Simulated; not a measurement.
# BaH6Se8, a composed functional: a self-consistent calculation at fixed positions

Program: an electronic-structure code (development build), plane waves with its own PAW datasets. The cell is a known structure type with other elements put in, at an estimated volume. It was generated, and needn't be a real material.

## Input

Lengths are in Å, energies in eV and positions fractional. Keys for the starting density, mixing and convergence are left out.

```yaml
crystal:
  lattice:
    - [6.499715, 0.0, 0.0]
    - [0.222168, 6.555524, 0.0]
    - [0.136118, 0.141612, 6.595728]
  atoms:
    - { symbol: Ba, position: [0.0, 0.0, 0.0] }
    - { symbol: H, position: [0.2375, 0.56443, 0.41916] }
    - { symbol: H, position: [0.7625, 0.43557, 0.58084] }
    - { symbol: H, position: [0.41765, 0.23305, 0.56528] }
    - { symbol: H, position: [0.58235, 0.76695, 0.43472] }
    - { symbol: H, position: [0.56678, 0.41669, 0.23264] }
    - { symbol: H, position: [0.43322, 0.58331, 0.76736] }
    - { symbol: Se, position: [0.124, 0.3924, 0.7369] }
    - { symbol: Se, position: [0.876, 0.6076, 0.2631] }
    - { symbol: Se, position: [0.2556, 0.2469, 0.2524] }
    - { symbol: Se, position: [0.7444, 0.7531, 0.7476] }
    - { symbol: Se, position: [0.3915, 0.7359, 0.1247] }
    - { symbol: Se, position: [0.6085, 0.2641, 0.8753] }
    - { symbol: Se, position: [0.7376, 0.1224, 0.3878] }
    - { symbol: Se, position: [0.2624, 0.8776, 0.6122] }
kpoints:
  mp_grid: { grid: [3, 3, 3], shift: [0.0, 0.0, 0.0] }
magnetization:
  spin_polarized: false
scf:
  occupations: { method: fermi_dirac, width: 0.0192 }
  lower_state_search: "off"
hamiltonian:
  pseudopotentials: { kind: paw }
  xc: { exchange: r2scan, correlation: pbe }
basis:
  ecutwfc: 500
```

## Result

- Free energy: -49866.2277 eV per cell, -3324.4152 eV per atom (its zero depends on the PAW datasets)
- Energy extrapolated to zero smearing: -49866.2206 eV per cell
- Valence electrons: 144
- k-points at the start of the run: 14
- Spin: not polarised

Electrons near each atom are the smooth valence density's integral over a sphere (radii in Å: Ba 1.40, H 0.66, Se 1.40). The spheres may overlap, only waves up to 11 Å⁻¹ are summed, and the values aren't ionic charges.

| Atom | Electrons |
|---|---|
| Ba 1 | 7.49 |
| H 2 | 0.40 |
| H 3 | 0.40 |
| H 4 | 0.41 |
| H 5 | 0.41 |
| H 6 | 0.41 |
| H 7 | 0.41 |
| Se 8 | 14.65 |
| Se 9 | 14.65 |
| Se 10 | 14.66 |
| Se 11 | 14.66 |
| Se 12 | 14.65 |
| Se 13 | 14.65 |
| Se 14 | 14.66 |
| Se 15 | 14.66 |

Long-wave Fourier components of the smooth valence density, as its integral over the cell times exp(-iG·r), in electrons:

| h k l | d, Å | Re | Im |
|---|---|---|---|
| 0 0 1 | 6.596 | 0.36 | 0.00 |
| 0 1 0 | 6.554 | 0.93 | 0.00 |
| 1 0 0 | 6.495 | -0.51 | 0.00 |
| 0 1 1 | 4.700 | -10.8 | 0.00 |
| 1 1 0 | 4.692 | -10.5 | 0.00 |
| 1 0 1 | 4.675 | -10.1 | 0.00 |
| 0 1 -1 | 4.600 | -4.56 | 0.00 |
| 1 0 -1 | 4.582 | -5.34 | 0.00 |
| 1 -1 0 | 4.538 | -4.67 | 0.00 |
| 1 1 1 | 3.878 | 6.07 | 0.00 |
| 1 1 -1 | 3.771 | 9.91 | 0.00 |
| 1 -1 -1 | 3.740 | 9.84 | 0.00 |
| 1 -1 1 | 3.737 | 8.35 | 0.00 |
| 0 0 2 | 3.298 | -37.4 | 0.00 |

This state isn't known to be the ground state.
